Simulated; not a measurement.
# S8Cs2Ga4Cu2, PBE: a self-consistent calculation at fixed positions

Program: an electronic-structure code (development build), plane waves with its own PAW datasets. The cell is disordered. It was generated, and needn't be a real material.

## Input

Lengths are in Å, energies in eV and positions fractional. Keys for the starting density, mixing and convergence are left out.

```yaml
crystal:
  lattice:
    - [7.126658, 0.33708, 0.980034]
    - [1.053223, 8.59657, 0.580934]
    - [-0.187364, 0.700575, 6.788939]
  atoms:
    - { symbol: S, position: [0.585076, 0.010312, 0.614903] }
    - { symbol: S, position: [0.995346, 0.295733, 0.438089] }
    - { symbol: Cs, position: [0.053599, 0.891436, 0.45349] }
    - { symbol: Cs, position: [0.60282, 0.833246, 0.108086] }
    - { symbol: S, position: [0.983862, 0.532294, 0.053135] }
    - { symbol: S, position: [0.317365, 0.139145, 0.838342] }
    - { symbol: S, position: [0.360979, 0.329141, 0.068282] }
    - { symbol: S, position: [0.628706, 0.49316, 0.906132] }
    - { symbol: Ga, position: [0.689262, 0.20166, 0.830509] }
    - { symbol: Ga, position: [0.610776, 0.516422, 0.516978] }
    - { symbol: Ga, position: [0.948124, 0.51154, 0.677258] }
    - { symbol: Ga, position: [0.280613, 0.580248, 0.796964] }
    - { symbol: S, position: [0.000366, 0.002072, 0.922392] }
    - { symbol: S, position: [0.046544, 0.232842, 0.084618] }
    - { symbol: Cu, position: [0.684776, 0.290861, 0.250518] }
    - { symbol: Cu, position: [0.261674, 0.487358, 0.385826] }
kpoints:
  mp_grid: { grid: [3, 2, 3], shift: [0.5, 0.5, 0.0] }
magnetization:
  spin_polarized: false
scf:
  occupations: { method: fermi_dirac }
  lower_state_search: "off"
hamiltonian:
  pseudopotentials: { kind: paw }
  xc: pbe
basis:
  ecutwfc: 420
```

## Result

- Free energy: -46937.4962 eV per cell, -2933.5935 eV per atom (its zero depends on the PAW datasets)
- Energy extrapolated to zero smearing: -46937.3513 eV per cell
- Valence electrons: 156
- k-points at the start of the run: 9
- Spin: not polarised

Electrons near each atom are the smooth valence density's integral over a sphere (radii in Å: S 1.32, Cs 1.40, Ga 1.40, Cu 1.40). The spheres may overlap, only waves up to 11 Å⁻¹ are summed, and the values aren't ionic charges.

| Atom | Electrons |
|---|---|
| S 1 | 5.09 |
| S 2 | 5.12 |
| Cs 3 | 6.70 |
| Cs 4 | 6.71 |
| S 5 | 5.13 |
| S 6 | 5.04 |
| S 7 | 5.15 |
| S 8 | 5.22 |
| Ga 9 | 11.69 |
| Ga 10 | 11.72 |
| Ga 11 | 11.79 |
| Ga 12 | 11.75 |
| S 13 | 5.10 |
| S 14 | 5.13 |
| Cu 15 | 18.05 |
| Cu 16 | 18.05 |

Long-wave Fourier components of the smooth valence density, as its integral over the cell times exp(-iG·r), in electrons:

| h k l | d, Å | Re | Im |
|---|---|---|---|
| 0 1 0 | 8.451 | -44.4 | -30.4 |
| 1 0 0 | 7.063 | -4.96 | 8.26 |
| 0 0 1 | 6.709 | -6.04 | 2.36 |
| 1 1 0 | 5.905 | 21.4 | 18.5 |
| 0 1 1 | 5.681 | 7.52 | -5.52 |
| 1 0 1 | 5.089 | -0.34 | 9.48 |
| 1 -1 0 | 5.037 | -16.7 | 7.19 |
| 0 1 -1 | 4.912 | 31.3 | -10.2 |
| 1 1 1 | 4.878 | -2.81 | -10.9 |
| 1 0 -1 | 4.667 | -3.72 | 1.30 |
| 0 2 0 | 4.226 | 23.8 | -0.07 |
| 1 1 -1 | 4.090 | -4.44 | 6.94 |
| 1 -1 -1 | 4.081 | -6.17 | 5.78 |
| 1 -1 1 | 3.978 | 0.34 | -10.2 |

This state isn't known to be the ground state.
